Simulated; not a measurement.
# KAs4O6Br, PBE: a self-consistent calculation at fixed positions

Program: an electronic-structure code (development build), plane waves with its own PAW datasets. The cell is a slab in vacuum. It was generated, and needn't be a real material.

## Input

Lengths are in Å, energies in eV and positions fractional. Keys for the starting density, mixing and convergence are left out.

```yaml
crystal:
  lattice:
    - [9.073942, 0.0, 0.0]
    - [0.002177, -5.329619, 0.0]
    - [0.0, 0.0, 12.468443]
  atoms:
    - { symbol: K, position: [0.500486, 0.913585, 0.054761] }
    - { symbol: As, position: [0.212476, 0.398722, 0.17778] }
    - { symbol: As, position: [0.203413, 0.909937, 0.307387] }
    - { symbol: As, position: [0.795869, 0.421567, 0.185073] }
    - { symbol: As, position: [0.785877, 0.912399, 0.306494] }
    - { symbol: O, position: [0.328897, 0.658813, 0.250242] }
    - { symbol: O, position: [0.321464, 0.166566, 0.248624] }
    - { symbol: O, position: [0.315178, 0.426737, 0.059381] }
    - { symbol: O, position: [0.684433, 0.434635, 0.060697] }
    - { symbol: O, position: [0.678252, 0.153509, 0.248173] }
    - { symbol: O, position: [0.673551, 0.659959, 0.244836] }
    - { symbol: Br, position: [0.996664, 0.919245, 0.059117] }
kpoints:
  mp_grid: { grid: [2, 4, 1], shift: [0.0, 0.0, 0.0] }
magnetization:
  spin_polarized: false
scf:
  occupations: { method: fermi_dirac }
  lower_state_search: "off"
hamiltonian:
  pseudopotentials: { kind: paw }
  xc: pbe
basis:
  ecutwfc: 420
```

## Result

- Free energy: -27145.0219 eV per cell, -2262.0852 eV per atom (its zero depends on the PAW datasets)
- Energy extrapolated to zero smearing: -27144.9622 eV per cell
- Valence electrons: 112
- k-points at the start of the run: 6
- Spin: not polarised

Electrons near each atom are the smooth valence density's integral over a sphere (radii in Å: K 1.40, As 1.40, O 0.95, Br 1.40). The spheres may overlap, only waves up to 11 Å⁻¹ are summed, and the values aren't ionic charges.

| Atom | Electrons |
|---|---|
| K 1 | 7.77 |
| As 2 | 14.88 |
| As 3 | 14.09 |
| As 4 | 14.56 |
| As 5 | 14.45 |
| O 6 | 5.57 |
| O 7 | 5.67 |
| O 8 | 5.57 |
| O 9 | 5.49 |
| O 10 | 5.67 |
| O 11 | 5.66 |
| Br 12 | 5.89 |

Long-wave Fourier components of the smooth valence density, as its integral over the cell times exp(-iG·r), in electrons:

| h k l | d, Å | Re | Im |
|---|---|---|---|
| 0 0 1 | 12.468 | 27.9 | -86.9 |
| 1 0 0 | 9.074 | -2.59 | 0.20 |
| 1 0 1 | 7.337 | -5.08 | -0.63 |
| 1 0 -1 | 7.337 | -5.93 | -0.02 |
| 0 0 2 | 6.234 | -41.4 | -19.9 |
| 0 1 0 | 5.330 | 0.43 | 1.31 |
| 1 0 2 | 5.138 | -4.46 | 2.53 |
| 1 0 -2 | 5.138 | -3.68 | -4.43 |
| 0 1 1 | 4.901 | -15.1 | -9.40 |
| 0 1 -1 | 4.901 | -16.5 | -8.26 |
| 1 1 0 | 4.596 | 0.65 | 0.33 |
| 1 -1 0 | 4.595 | 4.68 | -0.55 |
| 2 0 0 | 4.537 | -50.0 | -0.07 |
| 1 1 1 | 4.313 | -3.38 | -1.71 |

This state isn't known to be the ground state.
